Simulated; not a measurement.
# LiAlO4NiH2, PBE +U: a self-consistent calculation at fixed positions

Program: an electronic-structure code (development build), plane waves with its own PAW datasets. The cell is a stack of two films. It was generated, and needn't be a real material.

## Input

Lengths are in Å, energies in eV and positions fractional. Keys for the starting density, mixing and convergence are left out.

```yaml
crystal:
  lattice:
    - [4.679218, 0.035896, 0.032674]
    - [-0.359465, 2.967227, 0.024908]
    - [0.037714, 0.052601, 5.422586]
  atoms:
    - { symbol: Li, position: [0.253013, 0.150191, 0.342272] }
    - { symbol: Al, position: [0.853973, 0.436664, 0.164965] }
    - { symbol: O, position: [0.083307, 0.042592, 0.05523] }
    - { symbol: O, position: [0.590436, 0.84332, 0.272648] }
    - { symbol: Ni, position: [0.258918, 0.35463, 0.738855], spin: 2.0 }
    - { symbol: O, position: [0.463702, 0.865564, 0.564327] }
    - { symbol: O, position: [0.044605, 0.877642, 0.89424] }
    - { symbol: H, position: [0.757354, 0.889305, 0.554938] }
    - { symbol: H, position: [0.813135, 0.899928, 0.902118] }
kpoints:
  mp_grid: { grid: [4, 6, 4], shift: [0.0, 0.0, 0.0] }
magnetization:
  spin_polarized: true
scf:
  occupations: { method: fermi_dirac, width: 0.0937 }
hamiltonian:
  pseudopotentials: { kind: paw }
  xc: pbe
  hubbard:
    sites: [{ species: Ni, l: d, u: 3.99, j: 0.54 }]
    projectors: all-electron-ortho-atomic
basis:
  ecutwfc: 420
```

## Result

- Free energy: -8864.3371 eV per cell, -984.9263 eV per atom (its zero depends on the PAW datasets)
- Energy extrapolated to zero smearing: -8864.3074 eV per cell
- Valence electrons: 50
- k-points at the start of the run: 52
- Spin: collinear
- Total spin moment of the cell: about 0.9 μB

Electrons near each atom are the smooth valence density's integral over a sphere (radii in Å: Li 1.40, Al 1.40, O 0.95, Ni 1.38, H 0.66). The spheres may overlap, only waves up to 11 Å⁻¹ are summed, and the values aren't ionic charges. The spin moments are the program's own, from other spheres that don't overlap.

| Atom | Electrons | Spin moment, μB |
|---|---|---|
| Li 1 | 4.32 | 0.00 |
| Al 2 | 3.17 | 0.01 |
| O 3 | 7.22 | 0.00 |
| O 4 | 5.66 | -0.02 |
| Ni 5 | 18.16 | 0.81 |
| O 6 | 5.67 | 0.01 |
| O 7 | 7.22 | 0.02 |
| H 8 | 0.52 | 0.00 |
| H 9 | 0.87 | 0.00 |

Eigenvalues of the Hubbard occupation matrices (spin up; spin down):

- Ni 5 3d: 0.92 0.97 0.98 0.98 0.98; 0.19 0.87 0.97 0.97 0.98

Long-wave Fourier components of the smooth valence density, as its integral over the cell times exp(-iG·r), in electrons:

| h k l | d, Å | Re | Im |
|---|---|---|---|
| 0 0 1 | 5.421 | 1.69 | 11.6 |
| 1 0 0 | 4.649 | 0.04 | -17.8 |
| 1 0 1 | 3.558 | 28.4 | 2.32 |
| 1 0 -1 | 3.502 | -3.21 | -2.61 |
| 0 1 0 | 2.970 | 5.85 | -3.04 |
| 0 0 2 | 2.711 | -10.3 | -1.01 |
| 1 -1 0 | 2.642 | 15.0 | 8.66 |
| 0 1 1 | 2.625 | 11.6 | -9.55 |
| 0 1 -1 | 2.584 | -5.64 | 8.30 |
| 1 1 0 | 2.384 | -10.3 | 2.02 |
| 1 -1 -1 | 2.382 | 9.60 | -13.6 |
| 1 -1 1 | 2.368 | 2.62 | 2.15 |
| 1 0 2 | 2.358 | 2.71 | 12.0 |
| 1 0 -2 | 2.326 | 5.99 | 5.58 |

This state isn't known to be the ground state.
